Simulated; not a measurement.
# H4Cl12O6Mo2Sr2Mg2, r2SCAN: a self-consistent calculation at fixed positions

Program: an electronic-structure code (development build), plane waves with its own PAW datasets. The cell is a stack of two films. It was generated, and needn't be a real material.

## Input

Lengths are in Å, energies in eV and positions fractional. Keys for the starting density, mixing and convergence are left out.

```yaml
crystal:
  lattice:
    - [9.046572, 0.252167, -0.074838]
    - [0.496001, -4.186941, -0.062378]
    - [-0.119807, 0.198089, 14.782695]
  atoms:
    - { symbol: H, position: [0.784064, 0.479373, 0.351712], spin: 0.0 }
    - { symbol: H, position: [0.050621, 0.043419, 0.130633], spin: 0.0 }
    - { symbol: H, position: [0.549125, 0.47391, 0.353979], spin: 0.0 }
    - { symbol: H, position: [0.282933, 0.042481, 0.131376], spin: 0.0 }
    - { symbol: Cl, position: [0.916186, 0.492458, 0.285768], spin: 0.0 }
    - { symbol: Cl, position: [0.91875, 0.025366, 0.063197], spin: 0.0 }
    - { symbol: Cl, position: [0.419114, 0.490192, 0.285906], spin: 0.0 }
    - { symbol: Cl, position: [0.415747, 0.03089, 0.060931], spin: 0.0 }
    - { symbol: O, position: [0.668943, 0.006261, 0.276686], spin: 0.0 }
    - { symbol: O, position: [0.166054, 0.512962, 0.05397], spin: 0.0 }
    - { symbol: O, position: [0.669113, 0.535629, 0.153389], spin: 0.0 }
    - { symbol: O, position: [0.166541, 0.989529, 0.375768], spin: 0.0 }
    - { symbol: O, position: [0.667277, 0.52204, 0.405691], spin: 0.0 }
    - { symbol: O, position: [0.166854, 0.006785, 0.18469], spin: 0.0 }
    - { symbol: Mo, position: [0.666633, 0.58761, 0.259173], spin: 2.0 }
    - { symbol: Mo, position: [0.170599, 0.940571, 0.037021], spin: 2.0 }
    - { symbol: Sr, position: [0.176634, 0.964996, 0.70081], spin: 0.0 }
    - { symbol: Sr, position: [0.544432, 0.284619, 0.944832], spin: 0.0 }
    - { symbol: Mg, position: [0.030858, 0.533407, 0.922385], spin: 0.0 }
    - { symbol: Mg, position: [0.693506, 0.701358, 0.677196], spin: 0.0 }
    - { symbol: Cl, position: [0.182743, 0.454942, 0.569471], spin: 0.0 }
    - { symbol: Cl, position: [0.538111, 0.781213, 0.814321], spin: 0.0 }
    - { symbol: Cl, position: [0.792816, 0.648465, 0.511986], spin: 0.0 }
    - { symbol: Cl, position: [0.925998, 0.583551, 0.758123], spin: 0.0 }
    - { symbol: Cl, position: [0.262958, 0.41489, 0.826858], spin: 0.0 }
    - { symbol: Cl, position: [0.458148, 0.822332, 0.582952], spin: 0.0 }
    - { symbol: Cl, position: [0.028066, 0.029029, 0.911745], spin: 0.0 }
    - { symbol: Cl, position: [0.693015, 0.20559, 0.666701], spin: 0.0 }
kpoints:
  mp_grid: { grid: [2, 4, 2], shift: [0.0, 0.0, 0.5] }
magnetization:
  spin_polarized: true
scf:
  occupations: { method: fermi_dirac, width: 0.1083 }
hamiltonian:
  pseudopotentials: { kind: paw }
  xc: r2scan
total_charge: -1
basis:
  ecutwfc: 500
```

## Result

- Free energy: -37379.2715 eV per cell, -1334.9740 eV per atom (its zero depends on the PAW datasets)
- Energy extrapolated to zero smearing: -37379.1745 eV per cell
- Valence electrons: 193
- k-points at the start of the run: 8
- Spin: collinear
- Total spin moment of the cell: about 0.9 μB

Electrons near each atom are the smooth valence density's integral over a sphere (radii in Å: H 0.66, Cl 1.28, O 0.95, Mo 1.40, Sr 1.40, Mg 1.40). The spheres may overlap, only waves up to 11 Å⁻¹ are summed, and the values aren't ionic charges. The spin moments are the program's own, from other spheres that don't overlap.

| Atom | Electrons | Spin moment, μB |
|---|---|---|
| H 1 | 0.73 | 0.00 |
| H 2 | 0.73 | 0.00 |
| H 3 | 0.71 | 0.02 |
| H 4 | 0.70 | -0.01 |
| Cl 5 | 6.35 | 0.01 |
| Cl 6 | 6.48 | 0.00 |
| Cl 7 | 6.33 | 0.03 |
| Cl 8 | 6.53 | 0.00 |
| O 9 | 5.70 | 0.06 |
| O 10 | 5.72 | 0.14 |
| O 11 | 5.97 | 0.00 |
| O 12 | 5.06 | -1.84 |
| O 13 | 5.64 | 0.10 |
| O 14 | 5.58 | 0.04 |
| Mo 15 | 14.45 | 0.13 |
| Mo 16 | 13.51 | 0.54 |
| Sr 17 | 8.00 | 0.00 |
| Sr 18 | 8.10 | 0.00 |
| Mg 19 | 9.57 | 0.01 |
| Mg 20 | 9.64 | 0.00 |
| Cl 21 | 6.22 | 0.01 |
| Cl 22 | 6.31 | 0.00 |
| Cl 23 | 6.14 | 0.33 |
| Cl 24 | 6.32 | 0.01 |
| Cl 25 | 6.34 | 0.00 |
| Cl 26 | 6.23 | 0.02 |
| Cl 27 | 6.70 | 0.01 |
| Cl 28 | 6.47 | 0.01 |

Long-wave Fourier components of the smooth valence density, as its integral over the cell times exp(-iG·r), in electrons:

| h k l | d, Å | Re | Im |
|---|---|---|---|
| 0 0 1 | 14.777 | 23.0 | -2.71 |
| 1 0 0 | 9.013 | 2.48 | 2.67 |
| 1 0 -1 | 7.741 | 6.50 | -31.7 |
| 1 0 1 | 7.649 | 25.9 | -17.8 |
| 0 0 2 | 7.388 | -10.7 | -8.10 |
| 1 0 -2 | 5.752 | 18.5 | -27.6 |
| 1 0 2 | 5.677 | 10.6 | -23.2 |
| 0 0 3 | 4.926 | 26.0 | 10.0 |
| 2 0 0 | 4.506 | -13.4 | -45.9 |
| 1 0 -3 | 4.347 | 13.2 | 11.8 |
| 2 0 -1 | 4.327 | 27.4 | -15.9 |
| 1 0 3 | 4.298 | -11.8 | -7.82 |
| 2 0 1 | 4.294 | 17.4 | 3.10 |
| 0 1 0 | 4.198 | -11.2 | 18.8 |

This state isn't known to be the ground state.
